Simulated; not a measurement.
# Ce2O10TlTa3, PBE: a self-consistent calculation at fixed positions

Program: an electronic-structure code (development build), plane waves with its own PAW datasets. The cell is a known structure type with other elements put in, then strained and with its atoms displaced. It was generated, and needn't be a real material.

## Input

Lengths are in Å, energies in eV and positions fractional. Keys for the starting density, mixing and convergence are left out.

```yaml
crystal:
  lattice:
    - [3.944194, -0.012714, -0.031228]
    - [-0.012714, 3.857509, -0.011292]
    - [-0.121792, -0.044039, 15.486035]
  atoms:
    - { symbol: Ce, position: [0.497117, 0.457911, 0.147831] }
    - { symbol: Ce, position: [0.485202, 0.49928, 0.85173] }
    - { symbol: O, position: [0.025267, 0.992168, 0.405355] }
    - { symbol: O, position: [0.99434, 0.986618, 0.590674] }
    - { symbol: O, position: [0.016853, 0.521779, 0.262203] }
    - { symbol: O, position: [0.490291, 0.96346, 0.261549] }
    - { symbol: O, position: [0.981383, 0.500445, 0.733425] }
    - { symbol: O, position: [0.509067, 0.998171, 0.740766] }
    - { symbol: O, position: [0.026946, 0.514267, 0.009056] }
    - { symbol: O, position: [0.484813, 0.9946, 0.006059] }
    - { symbol: O, position: [0.972979, 0.00986, 0.127203] }
    - { symbol: O, position: [0.991541, 0.043535, 0.878151] }
    - { symbol: Tl, position: [0.504815, 0.496342, 0.499855] }
    - { symbol: Ta, position: [0.000401, 0.003628, 0.007487] }
    - { symbol: Ta, position: [0.987801, 0.99122, 0.279487] }
    - { symbol: Ta, position: [0.025929, 0.01335, 0.71388] }
kpoints:
  mp_grid: { grid: [5, 5, 2], shift: [0.5, 0.5, 0.5] }
magnetization:
  spin_polarized: false
scf:
  occupations: { method: fermi_dirac }
  lower_state_search: "off"
hamiltonian:
  pseudopotentials: { kind: paw }
  xc: pbe
basis:
  ecutwfc: 420
```

## Result

- Free energy: -60082.5082 eV per cell, -3755.1568 eV per atom (its zero depends on the PAW datasets)
- Energy extrapolated to zero smearing: -60082.1769 eV per cell
- Valence electrons: 136
- k-points at the start of the run: 25
- Spin: not polarised

Electrons near each atom are the smooth valence density's integral over a sphere (radii in Å: Ce 1.40, O 0.95, Tl 1.40, Ta 1.40). The spheres may overlap, only waves up to 11 Å⁻¹ are summed, and the values aren't ionic charges.

| Atom | Electrons |
|---|---|
| Ce 1 | 9.34 |
| Ce 2 | 9.30 |
| O 3 | 5.55 |
| O 4 | 5.57 |
| O 5 | 5.86 |
| O 6 | 5.80 |
| O 7 | 5.82 |
| O 8 | 5.79 |
| O 9 | 5.86 |
| O 10 | 5.82 |
| O 11 | 5.81 |
| O 12 | 5.69 |
| Tl 13 | 11.08 |
| Ta 14 | 12.51 |
| Ta 15 | 12.02 |
| Ta 16 | 11.91 |

Long-wave Fourier components of the smooth valence density, as its integral over the cell times exp(-iG·r), in electrons:

| h k l | d, Å | Re | Im |
|---|---|---|---|
| 0 0 1 | 15.484 | 16.9 | -1.54 |
| 0 0 2 | 7.742 | -10.2 | -3.02 |
| 0 0 3 | 5.162 | 5.54 | -1.80 |
| 1 0 0 | 3.944 | 23.3 | -2.04 |
| 0 0 4 | 3.871 | 29.0 | -2.03 |
| 0 1 0 | 3.857 | 23.4 | -0.84 |
| 1 0 -1 | 3.836 | 3.72 | 0.18 |
| 1 0 1 | 3.807 | 4.47 | -1.34 |
| 0 1 -1 | 3.748 | 2.47 | -1.44 |
| 0 1 1 | 3.738 | 6.87 | -3.06 |
| 1 0 -2 | 3.537 | -8.18 | 1.11 |
| 1 0 2 | 3.492 | -5.48 | -2.24 |
| 0 1 -2 | 3.461 | -6.00 | 0.15 |
| 0 1 2 | 3.445 | -7.76 | -1.67 |

This state isn't known to be the ground state.
